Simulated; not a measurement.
# URh3, PBE: a self-consistent calculation at fixed positions

Program: an electronic-structure code (development build), plane waves with its own PAW datasets. The cell matches entry 2310891 of the Crystallography Open Database, at 1.033 times its volume per atom.

## Input

Lengths are in Å, energies in eV and positions fractional. Keys for the starting density, mixing and convergence are left out.

```yaml
crystal:
  lattice:
    - [4.03391087, 0.0, 0.0]
    - [0.0, 4.03391087, 0.0]
    - [0.0, 0.0, 4.03391087]
  atoms:
    - { symbol: U, position: [0.0, 0.0, 0.0] }
    - { symbol: Rh, position: [0.0, 0.5, 0.5] }
    - { symbol: Rh, position: [0.5, 0.0, 0.5] }
    - { symbol: Rh, position: [0.5, 0.5, 0.0] }
kpoints:
  mp_grid: { grid: [5, 5, 5], shift: [0.0, 0.0, 0.0] }
magnetization:
  spin_polarized: true
scf:
  occupations: { method: fermi_dirac }
hamiltonian:
  pseudopotentials: { kind: paw }
  xc: pbe
basis:
  ecutwfc: 420
```

## Result

- Free energy: -33301.9019 eV per cell, -8325.4755 eV per atom (its zero depends on the PAW datasets)
- Energy extrapolated to zero smearing: -33301.8177 eV per cell
- Valence electrons: 65
- k-points at the start of the run: 10
- Spin: collinear, with every site's spin moment under 0.01 μB

Electrons near each atom are the smooth valence density's integral over a sphere (radii in Å: U 1.40, Rh 1.40). The spheres may overlap, only waves up to 11 Å⁻¹ are summed, and the values aren't ionic charges.

| Atom | Electrons |
|---|---|
| U 1 | 11.09 |
| Rh 2 | 16.38 |
| Rh 3 | 16.38 |
| Rh 4 | 16.38 |

Long-wave Fourier components of the smooth valence density, as the integral over the cell of the density times exp(-iG·r), in electrons:

| h k l | d, Å | Re | Im |
|---|---|---|---|
| 0 0 1 | 4.034 | -4.96 | 0.00 |
| 0 1 0 | 4.034 | -4.96 | 0.00 |
| 1 0 0 | 4.034 | -4.96 | 0.00 |
| 0 1 1 | 2.852 | -5.33 | 0.00 |
| 0 1 -1 | 2.852 | -5.33 | 0.00 |
| 1 0 1 | 2.852 | -5.33 | 0.00 |
| 1 0 -1 | 2.852 | -5.33 | 0.00 |
| 1 1 0 | 2.852 | -5.33 | 0.00 |
| 1 -1 0 | 2.852 | -5.33 | 0.00 |
| 1 1 1 | 2.329 | 27.7 | 0.00 |
| 1 1 -1 | 2.329 | 27.7 | 0.00 |
| 1 -1 1 | 2.329 | 27.7 | 0.00 |
| 1 -1 -1 | 2.329 | 27.7 | 0.00 |
| 0 0 2 | 2.017 | 22.2 | 0.00 |

This state isn't known to be the ground state. An open f shell has many self-consistent states, and a run often ends in a higher one.
